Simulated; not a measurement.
# Sn4Mo12, a composed functional: a self-consistent calculation at fixed positions

Program: an electronic-structure code (development build), plane waves with its own PAW datasets. The cell is a slab in vacuum. It was generated, and needn't be a real material.

## Input

Lengths are in Å, energies in eV and positions fractional. Keys for the starting density, mixing and convergence are left out.

```yaml
crystal:
  lattice:
    - [7.303851, 0.0, 0.0]
    - [0.216582, -5.304621, 0.0]
    - [0.0, 0.0, 16.321236]
  atoms:
    - { symbol: Sn, position: [0.938253, 0.995926, 0.02569] }
    - { symbol: Sn, position: [0.422862, 0.01869, 0.256561] }
    - { symbol: Sn, position: [0.433114, 0.504184, 0.027603] }
    - { symbol: Sn, position: [0.924723, 0.511667, 0.266655] }
    - { symbol: Mo, position: [0.685805, 0.256028, 0.143704] }
    - { symbol: Mo, position: [0.169018, 0.27365, 0.379957] }
    - { symbol: Mo, position: [0.305865, 0.511152, 0.206397] }
    - { symbol: Mo, position: [0.7911, 0.527394, 0.435734] }
    - { symbol: Mo, position: [0.688054, 0.751731, 0.145253] }
    - { symbol: Mo, position: [0.180877, 0.762168, 0.381506] }
    - { symbol: Mo, position: [0.055564, 0.487741, 0.083713] }
    - { symbol: Mo, position: [0.534728, 0.530435, 0.316979] }
    - { symbol: Mo, position: [0.306945, 0.995141, 0.090394] }
    - { symbol: Mo, position: [0.796565, 0.014834, 0.317972] }
    - { symbol: Mo, position: [0.059473, 0.0116, 0.207088] }
    - { symbol: Mo, position: [0.541498, 0.040553, 0.441764] }
kpoints:
  mp_grid: { grid: [3, 4, 1], shift: [0.0, 0.5, 0.0] }
magnetization:
  spin_polarized: false
scf:
  occupations: { method: fermi_dirac }
  lower_state_search: "off"
hamiltonian:
  pseudopotentials: { kind: paw }
  xc: { exchange: rpw86, correlation: lda }
basis:
  ecutwfc: 420
```

## Result

- Free energy: -85032.4539 eV per cell, -5314.5284 eV per atom (its zero depends on the PAW datasets)
- Energy extrapolated to zero smearing: -85032.1565 eV per cell
- Valence electrons: 224
- k-points at the start of the run: 6
- Spin: not polarised

Electrons near each atom are the smooth valence density's integral over a sphere (radii in Å: Sn 1.40, Mo 1.40). The spheres may overlap, only waves up to 11 Å⁻¹ are summed, and the values aren't ionic charges.

| Atom | Electrons |
|---|---|
| Sn 1 | 12.30 |
| Sn 2 | 12.55 |
| Sn 3 | 12.30 |
| Sn 4 | 12.51 |
| Mo 5 | 12.55 |
| Mo 6 | 12.49 |
| Mo 7 | 12.67 |
| Mo 8 | 12.29 |
| Mo 9 | 12.55 |
| Mo 10 | 12.46 |
| Mo 11 | 12.39 |
| Mo 12 | 12.62 |
| Mo 13 | 12.47 |
| Mo 14 | 12.51 |
| Mo 15 | 12.61 |
| Mo 16 | 12.25 |

Long-wave Fourier components of the smooth valence density, as its integral over the cell times exp(-iG·r), in electrons:

| h k l | d, Å | Re | Im |
|---|---|---|---|
| 0 0 1 | 16.321 | 15.9 | -148 |
| 0 0 2 | 8.161 | -14.3 | -2.98 |
| 1 0 0 | 7.298 | -0.81 | -2.07 |
| 1 0 1 | 6.662 | 3.24 | -7.83 |
| 1 0 -1 | 6.662 | 7.37 | -8.40 |
| 0 0 3 | 5.440 | 13.1 | -37.2 |
| 1 0 2 | 5.440 | -0.90 | 0.73 |
| 1 0 -2 | 5.440 | 1.28 | 0.50 |
| 0 1 0 | 5.305 | -1.21 | -0.18 |
| 0 1 1 | 5.045 | 0.89 | 1.12 |
| 0 1 -1 | 5.045 | 0.68 | -0.54 |
| 0 1 2 | 4.448 | -1.14 | -3.05 |
| 0 1 -2 | 4.448 | 0.24 | 1.77 |
| 1 1 0 | 4.377 | 0.50 | -0.56 |

This state isn't known to be the ground state.
